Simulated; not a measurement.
# CoI2, r2SCAN with spin-orbit coupling: a self-consistent calculation at fixed positions

Program: an electronic-structure code (development build), plane waves with its own PAW datasets. The cell matches entry 9009100 of the Crystallography Open Database, at 1.047 times its volume per atom.

## Input

Lengths are in Å, energies in eV and positions fractional. Keys for the starting density, mixing and convergence are left out.

```yaml
crystal:
  lattice:
    - [2.010751, 3.482722, 0.0]
    - [-2.010751, 3.482722, 0.0]
    - [0.0, 0.0, 6.753279]
  atoms:
    - { symbol: Co, position: [0.0, 0.0, 0.0], spin: 3, spin_axis: [-0.13659, 0.32388, 0.93619] }
    - { symbol: I, position: [0.33333, 0.33334, 0.25] }
    - { symbol: I, position: [0.66667, 0.66666, 0.75] }
kpoints:
  mp_grid: { grid: [5, 5, 3], shift: [0.0, 0.0, 0.5] }
magnetization:
  noncollinear: true
  spin_orbit: true
scf:
  occupations: { method: fermi_dirac }
hamiltonian:
  pseudopotentials: { kind: paw_fr }
  xc: r2scan
basis:
  ecutwfc: 500
```

## Result

- Free energy: -20162.8273 eV per cell, -6720.9424 eV per atom (its zero depends on the PAW datasets)
- Energy extrapolated to zero smearing: -20162.8250 eV per cell
- Valence electrons: 51
- k-points at the start of the run: 38
- Spin: spinor wavefunctions
- Total spin moment of the cell: about (-0.4, 1.0, 2.8) μB

Electrons near each atom are the smooth valence density's integral over a sphere (radii in Å: Co 1.39, I 1.40). The spheres may overlap, only waves up to 11 Å⁻¹ are summed, and the values aren't ionic charges. The spin moments are the program's own, under a smooth weight round each atom that overlaps its neighbours', so an atom can show some of a neighbour's spin and they needn't add up to the total.

| Atom | Electrons | Spin moment (x, y, z), μB |
|---|---|---|
| Co 1 | 15.84 | -0.33, 0.79, 2.27 |
| I 2 | 15.08 | -0.01, 0.04, 0.10 |
| I 3 | 15.08 | -0.01, 0.04, 0.10 |

Long-wave Fourier components of the smooth valence density, as its integral over the cell times exp(-iG·r), in electrons:

| h k l | d, Å | Re | Im |
|---|---|---|---|
| 0 0 1 | 6.753 | 15.7 | 0.00 |
| 0 1 0 | 3.483 | 1.91 | 0.00 |
| 1 0 0 | 3.483 | 1.91 | 0.00 |
| 1 1 0 | 3.483 | 1.91 | 0.00 |
| 0 0 2 | 3.377 | -9.09 | 0.00 |
| 0 1 1 | 3.095 | -5.39 | 0.00 |
| 0 1 -1 | 3.095 | 30.6 | 0.00 |
| 1 0 1 | 3.095 | -5.39 | 0.00 |
| 1 0 -1 | 3.095 | 30.6 | 0.00 |
| 1 1 1 | 3.095 | 30.6 | 0.00 |
| 1 1 -1 | 3.095 | -5.39 | 0.00 |
| 0 1 2 | 2.424 | 19.2 | 0.00 |
| 0 1 -2 | 2.424 | 19.2 | 0.00 |
| 1 0 2 | 2.424 | 19.2 | 0.00 |

This state isn't known to be the ground state.
